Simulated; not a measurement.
# P2Pd2Sr, a composed functional: a self-consistent calculation at fixed positions

Program: an electronic-structure code (development build), plane waves with its own PAW datasets. The cell is disordered. It was generated, and needn't be a real material.

## Input

Lengths are in Å, energies in eV and positions fractional. Keys for the starting density, mixing and convergence are left out.

```yaml
crystal:
  lattice:
    - [4.5864, 0.3949, -0.09288]
    - [0.239263, 3.911211, 0.103341]
    - [-0.475308, 0.638619, 5.006105]
  atoms:
    - { symbol: P, position: [0.498732, 0.842209, 0.275565] }
    - { symbol: P, position: [0.832719, 0.483516, 0.56709] }
    - { symbol: Pd, position: [0.33228, 0.329344, 0.481495] }
    - { symbol: Pd, position: [0.510462, 0.373241, 0.974512] }
    - { symbol: Sr, position: [0.972034, 0.805878, 0.995979] }
kpoints:
  mp_grid: { grid: [4, 5, 4], shift: [0.5, 0.0, 0.0] }
magnetization:
  spin_polarized: false
scf:
  occupations: { method: methfessel_paxton, width: 0.0222 }
  lower_state_search: "off"
hamiltonian:
  pseudopotentials: { kind: paw }
  xc: { exchange: rpbe, correlation: lda }
basis:
  ecutwfc: 420
```

## Result

- Free energy: -19207.6822 eV per cell, -3841.5364 eV per atom (its zero depends on the PAW datasets)
- Energy extrapolated to zero smearing: -19207.6821 eV per cell
- Valence electrons: 56
- k-points at the start of the run: 40
- Spin: not polarised

Electrons near each atom are the smooth valence density's integral over a sphere (radii in Å: P 1.39, Pd 1.40, Sr 1.40). The spheres may overlap, only waves up to 11 Å⁻¹ are summed, and the values aren't ionic charges.

| Atom | Electrons |
|---|---|
| P 1 | 5.12 |
| P 2 | 4.87 |
| Pd 3 | 17.63 |
| Pd 4 | 17.55 |
| Sr 5 | 8.36 |

Long-wave Fourier components of the smooth valence density, as its integral over the cell times exp(-iG·r), in electrons:

| h k l | d, Å | Re | Im |
|---|---|---|---|
| 0 0 1 | 4.974 | 3.40 | -1.17 |
| 1 0 0 | 4.519 | -16.9 | -7.85 |
| 0 1 0 | 3.826 | -15.3 | -14.1 |
| 1 0 -1 | 3.578 | 0.64 | 9.56 |
| 0 1 1 | 3.305 | 2.78 | 4.15 |
| 1 1 0 | 3.188 | 1.58 | 19.9 |
| 1 0 1 | 3.152 | -4.03 | 11.8 |
| 0 1 -1 | 2.818 | -1.06 | 7.97 |
| 1 1 1 | 2.743 | 14.2 | 5.98 |
| 1 -1 0 | 2.709 | 18.0 | -11.9 |
| 1 1 -1 | 2.628 | 15.2 | 0.96 |
| 1 -1 -1 | 2.598 | -3.71 | -10.4 |
| 0 0 2 | 2.487 | 22.2 | 5.07 |
| 1 0 -2 | 2.306 | -10.9 | -1.85 |

This state isn't known to be the ground state.
